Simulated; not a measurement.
# Pb2Co3S2, r2SCAN: a self-consistent calculation at fixed positions

Program: an electronic-structure code (development build), plane waves with its own PAW datasets. The cell is a known structure type with other elements put in, then strained and with its atoms displaced. It was generated, and needn't be a real material.

## Input

Lengths are in Å, energies in eV and positions fractional. Keys for the starting density, mixing and convergence are left out.

```yaml
crystal:
  lattice:
    - [2.863825, -1.78371, -4.617153]
    - [-0.001079, 3.002214, -4.41798]
    - [2.519278, 1.58354, 4.476932]
  atoms:
    - { symbol: Pb, position: [0.017403, 0.996511, 0.99387] }
    - { symbol: Pb, position: [0.483436, 0.501494, 0.468682] }
    - { symbol: Co, position: [0.537948, 0.998463, 0.541924] }
    - { symbol: Co, position: [0.017016, 0.459722, 0.498666] }
    - { symbol: Co, position: [0.006819, 0.985212, 0.469371] }
    - { symbol: S, position: [0.258692, 0.291495, 0.821203] }
    - { symbol: S, position: [0.697693, 0.726926, 0.126522] }
kpoints:
  mp_grid: { grid: [4, 4, 4], shift: [0.0, 0.5, 0.5] }
magnetization:
  spin_polarized: false
scf:
  occupations: { method: cold, width: 0.0364 }
  lower_state_search: "off"
hamiltonian:
  pseudopotentials: { kind: paw }
  xc: r2scan
basis:
  ecutwfc: 500
```

## Result

- Free energy: -41047.5639 eV per cell, -5863.9377 eV per atom (its zero depends on the PAW datasets)
- Energy extrapolated to zero smearing: -41047.5636 eV per cell
- Valence electrons: 91
- k-points at the start of the run: 32
- Spin: not polarised

Electrons near each atom are the smooth valence density's integral over a sphere (radii in Å: Pb 1.40, Co 1.39, S 1.32). The spheres may overlap, only waves up to 11 Å⁻¹ are summed, and the values aren't ionic charges.

| Atom | Electrons |
|---|---|
| Pb 1 | 12.21 |
| Pb 2 | 12.11 |
| Co 3 | 16.94 |
| Co 4 | 17.35 |
| Co 5 | 17.15 |
| S 6 | 6.03 |
| S 7 | 5.48 |

Long-wave Fourier components of the smooth valence density, as its integral over the cell times exp(-iG·r), in electrons:

| h k l | d, Å | Re | Im |
|---|---|---|---|
| 1 0 0 | 4.631 | 13.6 | -1.10 |
| 1 1 -1 | 4.495 | 12.9 | 4.55 |
| 0 1 0 | 4.345 | 13.4 | -1.76 |
| 0 0 1 | 4.262 | -38.1 | 0.08 |
| 1 0 -1 | 3.936 | -1.72 | 3.28 |
| 0 1 -1 | 3.790 | -2.01 | 0.45 |
| 1 1 0 | 3.780 | -1.74 | 1.38 |
| 2 1 -1 | 2.855 | 6.83 | 3.80 |
| 1 -1 0 | 2.782 | 6.97 | 6.44 |
| 1 0 1 | 2.684 | 2.48 | -3.87 |
| 1 1 -2 | 2.681 | 3.61 | -12.8 |
| 1 2 -1 | 2.669 | 6.17 | -5.45 |
| 0 1 1 | 2.613 | 4.10 | 4.56 |
| 2 0 -1 | 2.445 | -33.6 | 6.31 |

This state isn't known to be the ground state.
